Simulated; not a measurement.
# O8Mo2Cu2SrGaHSi, RPBE: a self-consistent calculation at fixed positions

Program: an electronic-structure code (development build), plane waves with its own PAW datasets. The cell is a stack of two films. It was generated, and needn't be a real material.

## Input

Lengths are in Å, energies in eV and positions fractional. Keys for the starting density, mixing and convergence are left out.

```yaml
crystal:
  lattice:
    - [5.113577, -0.05623, -0.012267]
    - [-0.058467, -4.511853, -0.02561]
    - [-0.025775, 0.060176, 10.470234]
  atoms:
    - { symbol: O, position: [0.919424, 0.389218, 0.512734] }
    - { symbol: O, position: [0.770084, 0.958996, 0.071774] }
    - { symbol: Mo, position: [0.605972, 0.652201, 0.48028] }
    - { symbol: Mo, position: [0.087391, 0.70521, 0.102724] }
    - { symbol: O, position: [0.315714, 0.812593, 0.52714] }
    - { symbol: O, position: [0.39642, 0.545538, 0.055758] }
    - { symbol: Cu, position: [0.593584, 0.197409, 0.200788] }
    - { symbol: Cu, position: [0.109811, 0.163479, 0.381103] }
    - { symbol: O, position: [0.779301, 0.901784, 0.379528] }
    - { symbol: O, position: [0.91869, 0.464487, 0.207311] }
    - { symbol: O, position: [0.453303, 0.394045, 0.363285] }
    - { symbol: O, position: [0.240046, 0.97555, 0.221462] }
    - { symbol: Sr, position: [0.848014, 0.150164, 0.788074] }
    - { symbol: Ga, position: [0.402987, 0.65307, 0.675612] }
    - { symbol: H, position: [0.745578, 0.649475, 0.681551] }
    - { symbol: Si, position: [0.292013, 0.643976, 0.90086] }
kpoints:
  mp_grid: { grid: [4, 4, 2], shift: [0.0, 0.0, 0.5] }
magnetization:
  spin_polarized: false
scf:
  occupations: { method: methfessel_paxton, width: 0.0244 }
  lower_state_search: "off"
hamiltonian:
  pseudopotentials: { kind: paw }
  xc: rpbe
basis:
  ecutwfc: 420
```

## Result

- Free energy: -35728.0447 eV per cell, -2233.0028 eV per atom (its zero depends on the PAW datasets)
- Energy extrapolated to zero smearing: -35728.0447 eV per cell
- Valence electrons: 142
- k-points at the start of the run: 16
- Spin: not polarised

Electrons near each atom are the smooth valence density's integral over a sphere (radii in Å: O 0.95, Mo 1.40, Cu 1.40, Sr 1.40, Ga 1.40, H 0.66, Si 1.40). The spheres may overlap, only waves up to 11 Å⁻¹ are summed, and the values aren't ionic charges.

| Atom | Electrons |
|---|---|
| O 1 | 5.60 |
| O 2 | 5.59 |
| Mo 3 | 14.08 |
| Mo 4 | 13.74 |
| O 5 | 5.88 |
| O 6 | 5.80 |
| Cu 7 | 18.62 |
| Cu 8 | 18.66 |
| O 9 | 5.68 |
| O 10 | 5.70 |
| O 11 | 5.70 |
| O 12 | 5.68 |
| Sr 13 | 7.93 |
| Ga 14 | 12.82 |
| H 15 | 0.66 |
| Si 16 | 3.83 |

Long-wave Fourier components of the smooth valence density, as its integral over the cell times exp(-iG·r), in electrons:

| h k l | d, Å | Re | Im |
|---|---|---|---|
| 0 0 1 | 10.470 | -17.8 | -39.8 |
| 0 0 2 | 5.235 | -3.84 | -8.98 |
| 1 0 0 | 5.114 | -6.07 | -1.64 |
| 1 0 -1 | 4.604 | 2.45 | 7.56 |
| 1 0 1 | 4.586 | 5.45 | -2.07 |
| 0 1 0 | 4.512 | -0.77 | -1.95 |
| 0 1 -1 | 4.161 | 24.7 | 14.0 |
| 0 1 1 | 4.127 | -18.9 | -9.79 |
| 1 0 -2 | 3.667 | 3.86 | -17.5 |
| 1 0 2 | 3.649 | 6.96 | 10.7 |
| 0 0 3 | 3.490 | -12.0 | -22.7 |
| 0 1 -2 | 3.437 | -31.6 | 10.8 |
| 0 1 2 | 3.399 | 10.6 | 34.0 |
| 1 -1 0 | 3.387 | 0.18 | 12.6 |

This state isn't known to be the ground state.
